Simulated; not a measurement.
# F8Sc2Li2, r2SCAN: a self-consistent calculation at fixed positions

Program: an electronic-structure code (development build), plane waves with its own PAW datasets. The cell is a slab in vacuum. It was generated, and needn't be a real material.

## Input

Lengths are in Å, energies in eV and positions fractional. Keys for the starting density, mixing and convergence are left out.

```yaml
crystal:
  lattice:
    - [5.801009, 0.0, 0.0]
    - [-1.927077, -6.015978, 0.0]
    - [0.0, 0.0, 14.671647]
  atoms:
    - { symbol: F, position: [0.383886, 0.297466, 0.131978] }
    - { symbol: F, position: [0.068267, 0.449639, 0.111521] }
    - { symbol: F, position: [0.76315, 0.665316, 0.145498] }
    - { symbol: F, position: [0.624183, 0.981004, 0.170004] }
    - { symbol: F, position: [0.937493, 0.030413, 0.025438] }
    - { symbol: F, position: [0.253665, 0.836892, 0.041313] }
    - { symbol: F, position: [0.555958, 0.627015, 0.008684] }
    - { symbol: F, position: [0.237297, 0.780512, 0.224381] }
    - { symbol: Sc, position: [0.921075, 0.659008, 0.018027] }
    - { symbol: Sc, position: [0.42552, 0.6568, 0.136421] }
    - { symbol: Li, position: [0.404605, 0.16017, 0.017306] }
    - { symbol: Li, position: [0.898822, 0.126281, 0.134341] }
kpoints:
  mp_grid: { grid: [3, 3, 1], shift: [0.0, 0.0, 0.0] }
magnetization:
  spin_polarized: false
scf:
  occupations: { method: fermi_dirac }
  lower_state_search: "off"
hamiltonian:
  pseudopotentials: { kind: paw }
  xc: r2scan
basis:
  ecutwfc: 500
```

## Result

- Free energy: -11185.0190 eV per cell, -932.0849 eV per atom (its zero depends on the PAW datasets)
- Energy extrapolated to zero smearing: -11185.0155 eV per cell
- Valence electrons: 84
- k-points at the start of the run: 5
- Spin: not polarised

Electrons near each atom are the smooth valence density's integral over a sphere (radii in Å: F 0.96, Sc 1.40, Li 1.40). The spheres may overlap, only waves up to 11 Å⁻¹ are summed, and the values aren't ionic charges.

| Atom | Electrons |
|---|---|
| F 1 | 6.72 |
| F 2 | 6.73 |
| F 3 | 6.76 |
| F 4 | 6.77 |
| F 5 | 6.71 |
| F 6 | 6.77 |
| F 7 | 6.77 |
| F 8 | 6.70 |
| Sc 9 | 9.60 |
| Sc 10 | 10.02 |
| Li 11 | 2.77 |
| Li 12 | 4.38 |

Long-wave Fourier components of the smooth valence density, as its integral over the cell times exp(-iG·r), in electrons:

| h k l | d, Å | Re | Im |
|---|---|---|---|
| 0 0 1 | 14.672 | 61.2 | -43.6 |
| 0 0 2 | 7.336 | 17.7 | -49.4 |
| 0 1 0 | 6.016 | -4.85 | 25.2 |
| 0 1 1 | 5.566 | 7.10 | 19.1 |
| 0 1 -1 | 5.566 | -17.0 | 14.8 |
| 1 0 0 | 5.524 | -3.11 | -4.19 |
| 1 0 1 | 5.170 | -4.21 | 5.63 |
| 1 0 -1 | 5.170 | 5.83 | -6.43 |
| 0 0 3 | 4.891 | -6.12 | -24.1 |
| 1 -1 0 | 4.877 | 2.28 | 4.03 |
| 0 1 2 | 4.652 | 6.06 | 10.4 |
| 0 1 -2 | 4.652 | -11.7 | -1.21 |
| 1 -1 1 | 4.628 | 13.0 | 5.10 |
| 1 -1 -1 | 4.628 | 0.37 | -3.04 |

This state isn't known to be the ground state.
